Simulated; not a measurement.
# LuS2Rb, PBE: a self-consistent calculation at fixed positions

Program: an electronic-structure code (development build), plane waves with its own PAW datasets. The cell is strained, with displaced atoms. It was generated, and needn't be a real material.

## Input

Lengths are in Å, energies in eV and positions fractional. Keys for the starting density, mixing and convergence are left out.

```yaml
crystal:
  lattice:
    - [1.970817, 3.401809, -0.06336]
    - [-1.993832, 3.415096, -0.120107]
    - [0.115913, -2.474349, 7.451159]
  atoms:
    - { symbol: Lu, position: [0.510455, 0.495885, 0.501607] }
    - { symbol: S, position: [0.217123, 0.230801, 0.697281] }
    - { symbol: S, position: [0.763091, 0.786763, 0.315765] }
    - { symbol: Rb, position: [0.006962, 0.979521, 0.986843] }
kpoints:
  mp_grid: { grid: [5, 5, 3], shift: [0.5, 0.0, 0.0] }
magnetization:
  spin_polarized: false
scf:
  occupations: { method: fermi_dirac }
  lower_state_search: "off"
hamiltonian:
  pseudopotentials: { kind: paw }
  xc: pbe
basis:
  ecutwfc: 420
```

## Result

- Free energy: -19810.9570 eV per cell, -4952.7392 eV per atom (its zero depends on the PAW datasets)
- Energy extrapolated to zero smearing: -19810.9570 eV per cell
- Valence electrons: 46
- k-points at the start of the run: 38
- Spin: not polarised

Electrons near each atom are the smooth valence density's integral over a sphere (radii in Å: Lu 1.40, S 1.32, Rb 1.40). The spheres may overlap, only waves up to 11 Å⁻¹ are summed, and the values aren't ionic charges.

| Atom | Electrons |
|---|---|
| Lu 1 | 22.89 |
| S 2 | 5.46 |
| S 3 | 5.45 |
| Rb 4 | 7.51 |

Long-wave Fourier components of the smooth valence density, as its integral over the cell times exp(-iG·r), in electrons:

| h k l | d, Å | Re | Im |
|---|---|---|---|
| 0 0 1 | 7.380 | -19.3 | 1.03 |
| 0 0 2 | 3.690 | 18.8 | 0.91 |
| 1 1 -1 | 3.393 | -13.1 | 0.58 |
| 1 0 0 | 3.376 | -12.5 | 1.05 |
| 0 1 0 | 3.367 | -12.3 | 0.07 |
| 0 1 -1 | 3.329 | 16.6 | 0.97 |
| 1 0 -1 | 3.267 | 16.5 | -2.22 |
| 1 1 0 | 3.206 | 16.6 | -0.37 |
| 1 1 -2 | 2.973 | 26.1 | -0.22 |
| 1 0 1 | 2.905 | 25.3 | -1.03 |
| 0 1 1 | 2.852 | 24.6 | 0.65 |
| 0 1 -2 | 2.785 | -10.1 | -0.82 |
| 1 0 -2 | 2.708 | -10.1 | 0.37 |
| 1 1 1 | 2.631 | -9.78 | 1.26 |

This state isn't known to be the ground state.
